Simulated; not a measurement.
# Al16As15, r2SCAN: a self-consistent calculation at fixed positions

Program: an electronic-structure code (development build), plane waves with its own PAW datasets. The cell is a crystal's, with a point defect. It was generated, and needn't be a real material.

## Input

Lengths are in Å, energies in eV and positions fractional. Keys for the starting density, mixing and convergence are left out.

```yaml
crystal:
  lattice:
    - [-5.74486437, 5.74486437, 5.74486437]
    - [5.74486437, -5.74486437, 5.74486437]
    - [5.74486437, 5.74486437, -5.74486437]
  atoms:
    - { symbol: Al, position: [0.0, 0.0, 0.0], spin: 0.1 }
    - { symbol: Al, position: [0.0, 0.25, 0.75], spin: 0.1 }
    - { symbol: Al, position: [0.0, 0.5, 0.5] }
    - { symbol: Al, position: [0.0, 0.75, 0.25] }
    - { symbol: Al, position: [0.25, 0.0, 0.75], spin: 0.1 }
    - { symbol: Al, position: [0.25, 0.25, 0.5] }
    - { symbol: Al, position: [0.25, 0.5, 0.25] }
    - { symbol: Al, position: [0.25, 0.75, 0.0] }
    - { symbol: Al, position: [0.5, 0.0, 0.5] }
    - { symbol: Al, position: [0.5, 0.25, 0.25] }
    - { symbol: Al, position: [0.5, 0.5, 0.0] }
    - { symbol: Al, position: [0.5, 0.75, 0.75] }
    - { symbol: Al, position: [0.75, 0.0, 0.25] }
    - { symbol: Al, position: [0.75, 0.25, 0.0] }
    - { symbol: Al, position: [0.75, 0.5, 0.75] }
    - { symbol: Al, position: [0.75, 0.75, 0.5], spin: 0.1 }
    - { symbol: As, position: [0.25, 0.25, 0.25] }
    - { symbol: As, position: [0.25, 0.5, 0.0] }
    - { symbol: As, position: [0.25, 0.75, 0.75] }
    - { symbol: As, position: [0.25, 0.0, 0.5] }
    - { symbol: As, position: [0.5, 0.25, 0.0] }
    - { symbol: As, position: [0.5, 0.5, 0.75] }
    - { symbol: As, position: [0.5, 0.75, 0.5] }
    - { symbol: As, position: [0.5, 0.0, 0.25] }
    - { symbol: As, position: [0.75, 0.25, 0.75] }
    - { symbol: As, position: [0.75, 0.5, 0.5] }
    - { symbol: As, position: [0.75, 0.75, 0.25] }
    - { symbol: As, position: [0.75, 0.0, 0.0] }
    - { symbol: As, position: [0.0, 0.25, 0.5] }
    - { symbol: As, position: [0.0, 0.5, 0.25] }
    - { symbol: As, position: [0.0, 0.75, 0.0] }
kpoints:
  mp_grid: { grid: [3, 3, 3], shift: [0.5, 0.5, 0.5] }
magnetization:
  spin_polarized: true
scf:
  occupations: { method: fermi_dirac }
  lower_state_search: "off"
hamiltonian:
  pseudopotentials: { kind: paw }
  xc: r2scan
basis:
  ecutwfc: 500
total_charge: 2
```

## Result

- Free energy: -81642.3931 eV per cell, -2633.6256 eV per atom (its zero depends on the PAW datasets)
- Valence electrons: 271
- Spin: collinear

Electrons near each atom are the smooth valence density's integral over a sphere (radii in Å: Al 1.40, As 1.40). The spheres may overlap, only waves up to 11 Å⁻¹ are summed, and the values aren't ionic charges. The spin moments are the program's own, from other spheres that don't overlap.

| Atom | Electrons | Spin moment, μB |
|---|---|---|
| Al 1 | 1.87 | 0.02 |
| Al 2 | 1.87 | 0.02 |
| Al 3 | 2.05 | 0.00 |
| Al 4 | 2.05 | 0.00 |
| Al 5 | 1.87 | 0.02 |
| Al 6 | 2.05 | 0.00 |
| Al 7 | 2.05 | 0.00 |
| Al 8 | 2.05 | 0.00 |
| Al 9 | 2.05 | 0.00 |
| Al 10 | 2.05 | 0.00 |
| Al 11 | 2.05 | 0.00 |
| Al 12 | 2.05 | 0.00 |
| Al 13 | 2.05 | 0.00 |
| Al 14 | 2.05 | 0.00 |
| Al 15 | 2.05 | 0.00 |
| Al 16 | 1.87 | 0.02 |
| As 17 | 14.26 | 0.01 |
| As 18 | 14.26 | 0.01 |
| As 19 | 14.26 | 0.01 |
| As 20 | 14.26 | 0.01 |
| As 21 | 14.26 | 0.01 |
| As 22 | 14.26 | 0.01 |
| As 23 | 14.26 | 0.01 |
| As 24 | 14.26 | 0.01 |
| As 25 | 14.26 | 0.01 |
| As 26 | 14.26 | 0.01 |
| As 27 | 14.26 | 0.01 |
| As 28 | 14.26 | 0.01 |
| As 29 | 14.26 | 0.01 |
| As 30 | 14.26 | 0.01 |
| As 31 | 14.26 | 0.01 |

Long-wave Fourier components of the smooth valence density, as its integral over the cell times exp(-iG·r), in electrons:

| h k l | d, Å | Re | Im |
|---|---|---|---|
| 0 0 1 | 8.124 | 0.00 | -14.2 |
| 0 1 0 | 8.124 | -14.2 | 0.00 |
| 0 1 -1 | 8.124 | 0.00 | 14.2 |
| 1 0 0 | 8.124 | -14.2 | 0.00 |
| 1 0 -1 | 8.124 | 0.00 | 14.2 |
| 1 -1 0 | 8.124 | -14.2 | 0.00 |
| 1 1 -1 | 5.745 | 0.00 | 13.4 |
| 1 -1 1 | 5.745 | 0.00 | -13.4 |
| 1 -1 -1 | 5.745 | 0.00 | 13.4 |
| 2 0 -1 | 4.691 | -0.07 | 12.8 |
| 2 -1 0 | 4.691 | -12.8 | -0.07 |
| 0 1 1 | 4.691 | -0.07 | -12.8 |
| 0 1 -2 | 4.691 | 12.8 | -0.07 |
| 0 2 -1 | 4.691 | -0.07 | 12.8 |

This state isn't known to be the ground state.
